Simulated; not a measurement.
# Si4Ti4, r2SCAN: a self-consistent calculation at fixed positions

Program: an electronic-structure code (development build), plane waves with its own PAW datasets. The cell is a known structure type with other elements put in, at an estimated volume. It was generated, and needn't be a real material.

## Input

Lengths are in Å, energies in eV and positions fractional. Keys for the starting density, mixing and convergence are left out.

```yaml
crystal:
  lattice:
    - [7.291373, 0.0, 0.0]
    - [0.0, 3.586779, 0.0]
    - [0.0, 0.0, 5.297606]
  atoms:
    - { symbol: Si, position: [0.038, 0.25, 0.627] }
    - { symbol: Si, position: [0.462, 0.75, 0.127] }
    - { symbol: Si, position: [0.538, 0.25, 0.873] }
    - { symbol: Si, position: [0.962, 0.75, 0.373] }
    - { symbol: Ti, position: [0.1791, 0.25, 0.1169] }
    - { symbol: Ti, position: [0.3209, 0.75, 0.6169] }
    - { symbol: Ti, position: [0.6791, 0.25, 0.3831] }
    - { symbol: Ti, position: [0.8209, 0.75, 0.8831] }
kpoints:
  mp_grid: { grid: [3, 5, 4], shift: [0.5, 0.5, 0.5] }
magnetization:
  spin_polarized: false
scf:
  occupations: { method: fermi_dirac }
  lower_state_search: "off"
hamiltonian:
  pseudopotentials: { kind: paw }
  xc: r2scan
basis:
  ecutwfc: 500
```

## Result

- Free energy: -12578.2671 eV per cell, -1572.2834 eV per atom (its zero depends on the PAW datasets)
- Energy extrapolated to zero smearing: -12578.1846 eV per cell
- Valence electrons: 64
- k-points at the start of the run: 12
- Spin: not polarised

Electrons near each atom are the smooth valence density's integral over a sphere (radii in Å: Si 1.40, Ti 1.40). The spheres may overlap, only waves up to 11 Å⁻¹ are summed, and the values aren't ionic charges.

| Atom | Electrons |
|---|---|
| Si 1 | 3.67 |
| Si 2 | 3.67 |
| Si 3 | 3.67 |
| Si 4 | 3.67 |
| Ti 5 | 10.68 |
| Ti 6 | 10.68 |
| Ti 7 | 10.68 |
| Ti 8 | 10.68 |

Long-wave Fourier components of the smooth valence density, as its integral over the cell times exp(-iG·r), in electrons:

| h k l | d, Å | Re | Im |
|---|---|---|---|
| 1 0 1 | 4.286 | 5.87 | 0.00 |
| 1 0 -1 | 4.286 | 5.87 | 0.00 |
| 2 0 0 | 3.646 | -15.0 | 0.00 |
| 2 0 1 | 3.003 | -13.6 | 0.00 |
| 2 0 -1 | 3.003 | 13.6 | 0.00 |
| 0 1 1 | 2.970 | -16.2 | 0.00 |
| 0 1 -1 | 2.970 | 16.2 | 0.00 |
| 1 1 1 | 2.751 | -17.4 | 0.00 |
| 1 1 -1 | 2.751 | -17.4 | 0.00 |
| 1 -1 1 | 2.751 | 17.4 | 0.00 |
| 1 -1 -1 | 2.751 | 17.4 | 0.00 |
| 0 0 2 | 2.649 | 2.61 | 0.00 |
| 2 1 0 | 2.557 | -20.5 | 0.00 |
| 2 -1 0 | 2.557 | 20.5 | 0.00 |

This state isn't known to be the ground state.
